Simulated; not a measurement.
# Si2Pt2La, r2SCAN0: a self-consistent calculation at fixed positions

Program: an electronic-structure code (development build), plane waves with its own PAW datasets. The cell is strained, with displaced atoms. It was generated, and needn't be a real material.

## Input

Lengths are in Å, energies in eV and positions fractional. Keys for the starting density, mixing and convergence are left out.

```yaml
crystal:
  lattice:
    - [-0.008269, 4.389079, 0.017126]
    - [4.397191, -0.008269, 0.017048]
    - [2.17492, 2.170774, -5.008131]
  atoms:
    - { symbol: Si, position: [0.363067, 0.435939, 0.258176] }
    - { symbol: Si, position: [0.674646, 0.662882, 0.743621] }
    - { symbol: Pt, position: [0.776169, 0.211263, 0.513175] }
    - { symbol: Pt, position: [0.264284, 0.745439, 0.533736] }
    - { symbol: La, position: [0.019543, 0.018786, 0.994441] }
kpoints:
  mp_grid: { grid: [3, 3, 2], shift: [0, 0, 0] }
magnetization:
  spin_polarized: false
scf:
  occupations: { method: fermi_dirac, width: 0.0154 }
hamiltonian:
  pseudopotentials: { kind: paw }
  xc: r2scan0
basis:
  ecutwfc: 500
```

## Result

The hybrid ran on the mesh above. Its free energy and density were then corrected to a 5×5×4 mesh, by adding the change that an r2SCAN run showed between the two meshes.

- Free energy: -32614.0846 eV per cell, -6522.8169 eV per atom (its zero depends on the PAW datasets)
- Valence electrons: 55
- k-points at the start of the run: 10
- Spin: not polarised

Electrons near each atom are the smooth valence density's integral over a sphere (radii in Å: Si 1.40, Pt 1.40, La 1.40). The spheres may overlap, only waves up to 11 Å⁻¹ are summed, and the values aren't ionic charges.

| Atom | Electrons |
|---|---|
| Si 1 | 3.45 |
| Si 2 | 3.80 |
| Pt 3 | 17.24 |
| Pt 4 | 17.22 |
| La 5 | 8.11 |

Long-wave Fourier components of the smooth valence density, as its integral over the cell times exp(-iG·r), in electrons:

| h k l | d, Å | Re | Im |
|---|---|---|---|
| 0 0 1 | 5.025 | -22.4 | 4.65 |
| 0 1 0 | 4.040 | 5.96 | 0.61 |
| 1 0 0 | 4.034 | 4.74 | -0.61 |
| 0 1 1 | 4.017 | -1.05 | 0.33 |
| 1 0 1 | 4.011 | 3.48 | -0.31 |
| 1 -1 0 | 3.112 | -15.3 | 6.33 |
| 1 1 1 | 3.100 | -16.0 | 1.20 |
| 0 1 -1 | 2.675 | 3.17 | -1.00 |
| 1 0 -1 | 2.673 | 2.27 | -0.68 |
| 0 1 2 | 2.655 | 8.51 | -1.21 |
| 1 0 2 | 2.653 | 2.28 | 0.47 |
| 1 1 0 | 2.652 | 22.0 | -0.44 |
| 1 -1 -1 | 2.646 | 21.2 | -2.44 |
| 1 -1 1 | 2.646 | 20.8 | -7.53 |

This state isn't known to be the ground state.
